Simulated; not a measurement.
# AgO2Cu, ωPBEh: a self-consistent calculation at fixed positions

Program: an electronic-structure code (development build), plane waves with its own PAW datasets. The cell matches entry 3000420 of the Crystallography Open Database, at 1.019 times its volume per atom.

## Input

Lengths are in Å, energies in eV and positions fractional. Keys for the starting density, mixing and convergence are left out.

```yaml
crystal:
  lattice:
    - [1.52890227, 0.88270952, 6.23480821]
    - [-1.52890227, 0.88270952, 6.23480821]
    - [0.0, -1.7654291, 6.23480821]
  atoms:
    - { symbol: Ag, position: [0.0, 0.0, 0.0], spin: 0.0 }
    - { symbol: O, position: [0.1112, 0.1112, 0.1112], spin: 0.0 }
    - { symbol: O, position: [0.8888, 0.8888, 0.8888], spin: 0.0 }
    - { symbol: Cu, position: [0.5, 0.5, 0.5], spin: 1.0 }
kpoints:
  mp_grid: { grid: [7, 7, 7], shift: [0, 0, 0] }
magnetization:
  spin_polarized: true
scf:
  occupations: { method: fermi_dirac }
hamiltonian:
  pseudopotentials: { kind: paw }
  xc: wpbeh
basis:
  ecutwfc: 420
```

## Result

- Free energy: -15346.7319 eV per cell, -3836.6830 eV per atom (its zero depends on the PAW datasets)
- Energy extrapolated to zero smearing: -15346.7311 eV per cell
- Valence electrons: 50
- k-points at the start of the run: 44
- Spin: collinear
- Total spin moment of the cell: about 2.0 μB

Electrons near each atom are the smooth valence density's integral over a sphere (radii in Å: Ag 1.40, O 0.95, Cu 1.40). The spheres may overlap, only waves up to 11 Å⁻¹ are summed, and the values aren't ionic charges. The spin moments are the program's own, from other spheres that don't overlap.

| Atom | Electrons | Spin moment, μB |
|---|---|---|
| Ag 1 | 18.10 | 0.06 |
| O 2 | 5.64 | 0.46 |
| O 3 | 5.64 | 0.46 |
| Cu 4 | 18.84 | 1.03 |

Long-wave Fourier components of the smooth valence density, as the integral over the cell of the density times exp(-iG·r), in electrons:

| h k l | d, Å | Re | Im |
|---|---|---|---|
| 1 1 1 | 6.235 | -6.16 | 0.00 |
| 2 2 2 | 3.117 | 23.0 | 0.00 |
| 0 1 0 | 2.622 | 4.05 | 0.00 |
| 1 0 0 | 2.622 | 4.05 | 0.00 |
| 0 0 1 | 2.622 | 4.05 | 0.00 |
| 0 1 1 | 2.548 | 25.6 | 0.00 |
| 1 0 1 | 2.548 | 25.6 | 0.00 |
| 1 1 0 | 2.548 | 25.6 | 0.00 |
| 1 2 1 | 2.304 | 15.8 | 0.00 |
| 2 1 1 | 2.304 | 15.8 | 0.00 |
| 1 1 2 | 2.304 | 15.8 | 0.00 |
| 1 2 2 | 2.161 | -8.85 | 0.00 |
| 2 1 2 | 2.161 | -8.85 | 0.00 |
| 2 2 1 | 2.161 | -8.85 | 0.00 |

This state isn't known to be the ground state.
